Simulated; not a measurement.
# Cu6Sb8, r2SCAN: a self-consistent calculation at fixed positions

Program: an electronic-structure code (development build), plane waves with its own PAW datasets. The cell is a known structure type with other elements put in, then strained and with its atoms displaced. It was generated, and needn't be a real material.

## Input

Lengths are in Å, energies in eV and positions fractional. Keys for the starting density, mixing and convergence are left out.

```yaml
crystal:
  lattice:
    - [-1.861063, 6.951371, 7.714192]
    - [3.771752, -0.067298, 0.078492]
    - [1.605369, 6.904877, -7.734513]
  atoms:
    - { symbol: Cu, position: [0.680316, 0.739109, 0.312353] }
    - { symbol: Cu, position: [0.314217, 0.322979, 0.675229] }
    - { symbol: Sb, position: [0.808047, 0.316345, 0.213557] }
    - { symbol: Sb, position: [0.213523, 0.708977, 0.785222] }
    - { symbol: Sb, position: [0.111546, 0.990549, 0.105241] }
    - { symbol: Sb, position: [0.877663, 0.995205, 0.876412] }
    - { symbol: Sb, position: [0.394352, 0.145969, 0.095452] }
    - { symbol: Sb, position: [0.901152, 0.160795, 0.606216] }
    - { symbol: Sb, position: [0.621107, 0.883832, 0.912217] }
    - { symbol: Sb, position: [0.085256, 0.838822, 0.375321] }
    - { symbol: Cu, position: [0.419306, 0.603181, 0.260664] }
    - { symbol: Cu, position: [0.754879, 0.571513, 0.560958] }
    - { symbol: Cu, position: [0.562815, 0.436022, 0.747249] }
    - { symbol: Cu, position: [0.256728, 0.400394, 0.432899] }
kpoints:
  mp_grid: { grid: [2, 5, 2], shift: [0.0, 0.0, 0.0] }
magnetization:
  spin_polarized: false
scf:
  occupations: { method: gaussian, width: 0.044 }
  lower_state_search: "off"
hamiltonian:
  pseudopotentials: { kind: paw }
  xc: r2scan
basis:
  ecutwfc: 500
```

## Result

- Free energy: -91770.6078 eV per cell, -6555.0434 eV per atom (its zero depends on the PAW datasets)
- Energy extrapolated to zero smearing: -91770.6031 eV per cell
- Valence electrons: 234
- k-points at the start of the run: 12
- Spin: not polarised

Electrons near each atom are the smooth valence density's integral over a sphere (radii in Å: Cu 1.40, Sb 1.40). The spheres may overlap, only waves up to 11 Å⁻¹ are summed, and the values aren't ionic charges.

| Atom | Electrons |
|---|---|
| Cu 1 | 18.32 |
| Cu 2 | 18.48 |
| Sb 3 | 12.97 |
| Sb 4 | 12.99 |
| Sb 5 | 12.91 |
| Sb 6 | 12.99 |
| Sb 7 | 13.03 |
| Sb 8 | 13.12 |
| Sb 9 | 13.08 |
| Sb 10 | 13.02 |
| Cu 11 | 18.38 |
| Cu 12 | 18.49 |
| Cu 13 | 18.30 |
| Cu 14 | 18.34 |

Long-wave Fourier components of the smooth valence density, as its integral over the cell times exp(-iG·r), in electrons:

| h k l | d, Å | Re | Im |
|---|---|---|---|
| 0 0 1 | 10.341 | -20.8 | -1.76 |
| 1 0 0 | 10.324 | -17.0 | 0.08 |
| 1 0 -1 | 7.759 | -3.58 | 2.44 |
| 1 0 1 | 6.925 | -15.2 | -0.33 |
| 0 0 2 | 5.171 | -38.6 | 0.94 |
| 2 0 0 | 5.162 | -40.2 | 7.53 |
| 1 0 -2 | 4.848 | 35.3 | 3.49 |
| 2 0 -1 | 4.843 | 33.8 | -3.32 |
| 1 0 2 | 4.427 | 25.4 | 1.04 |
| 2 0 1 | 4.423 | 32.1 | -7.97 |
| 2 0 -2 | 3.879 | -47.8 | -1.33 |
| 0 1 0 | 3.696 | -23.5 | 2.70 |
| 1 -1 0 | 3.669 | 57.1 | 7.25 |
| 1 -1 -1 | 3.628 | -27.6 | -5.68 |

This state isn't known to be the ground state.
